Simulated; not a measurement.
# Se4OZr, r2SCAN: a self-consistent calculation at fixed positions

Program: an electronic-structure code (development build), plane waves with its own PAW datasets. The cell is a known structure type with other elements put in, then strained and with its atoms displaced. It was generated, and needn't be a real material.

## Input

Lengths are in Å, energies in eV and positions fractional. Keys for the starting density, mixing and convergence are left out.

```yaml
crystal:
  lattice:
    - [6.042422, 0.00351, -0.063627]
    - [0.002111, 3.70346, -0.02198]
    - [-0.06467, -0.037142, 6.077236]
  atoms:
    - { symbol: Se, position: [0.259828, 0.984279, 0.333063] }
    - { symbol: Se, position: [0.751871, 0.024297, 0.656857] }
    - { symbol: O, position: [0.013007, 0.020314, 0.983615] }
    - { symbol: Se, position: [0.258764, 0.479884, 0.834026] }
    - { symbol: Se, position: [0.766597, 0.51161, 0.179488] }
    - { symbol: Zr, position: [0.99167, 0.527097, 0.502629] }
kpoints:
  mp_grid: { grid: [3, 5, 3], shift: [0.5, 0.5, 0.5] }
magnetization:
  spin_polarized: false
scf:
  occupations: { method: fermi_dirac }
  lower_state_search: "off"
hamiltonian:
  pseudopotentials: { kind: paw }
  xc: r2scan
basis:
  ecutwfc: 500
```

## Result

- Free energy: -26673.3283 eV per cell, -4445.5547 eV per atom (its zero depends on the PAW datasets)
- Energy extrapolated to zero smearing: -26673.2522 eV per cell
- Valence electrons: 82
- k-points at the start of the run: 23
- Spin: not polarised

Electrons near each atom are the smooth valence density's integral over a sphere (radii in Å: Se 1.40, O 0.95, Zr 1.40). The spheres may overlap, only waves up to 11 Å⁻¹ are summed, and the values aren't ionic charges.

| Atom | Electrons |
|---|---|
| Se 1 | 14.91 |
| Se 2 | 15.03 |
| O 3 | 5.28 |
| Se 4 | 14.73 |
| Se 5 | 14.91 |
| Zr 6 | 10.33 |

Long-wave Fourier components of the smooth valence density, as its integral over the cell times exp(-iG·r), in electrons:

| h k l | d, Å | Re | Im |
|---|---|---|---|
| 0 0 1 | 6.076 | -5.93 | -0.39 |
| 1 0 0 | 6.041 | 15.2 | 0.06 |
| 1 0 -1 | 4.330 | -3.38 | -2.16 |
| 1 0 1 | 4.239 | -1.75 | -2.87 |
| 0 1 0 | 3.703 | -2.43 | -0.68 |
| 0 1 -1 | 3.179 | -15.9 | -2.07 |
| 1 1 0 | 3.159 | -2.29 | -0.17 |
| 1 -1 0 | 3.156 | -3.25 | -1.39 |
| 0 1 1 | 3.145 | -7.07 | -1.12 |
| 0 0 2 | 3.038 | -11.8 | 1.10 |
| 2 0 0 | 3.021 | -32.9 | 4.97 |
| 1 1 -1 | 2.827 | 43.0 | -3.59 |
| 1 -1 -1 | 2.802 | 47.4 | -1.00 |
| 1 -1 1 | 2.800 | -23.8 | 3.98 |

This state isn't known to be the ground state.
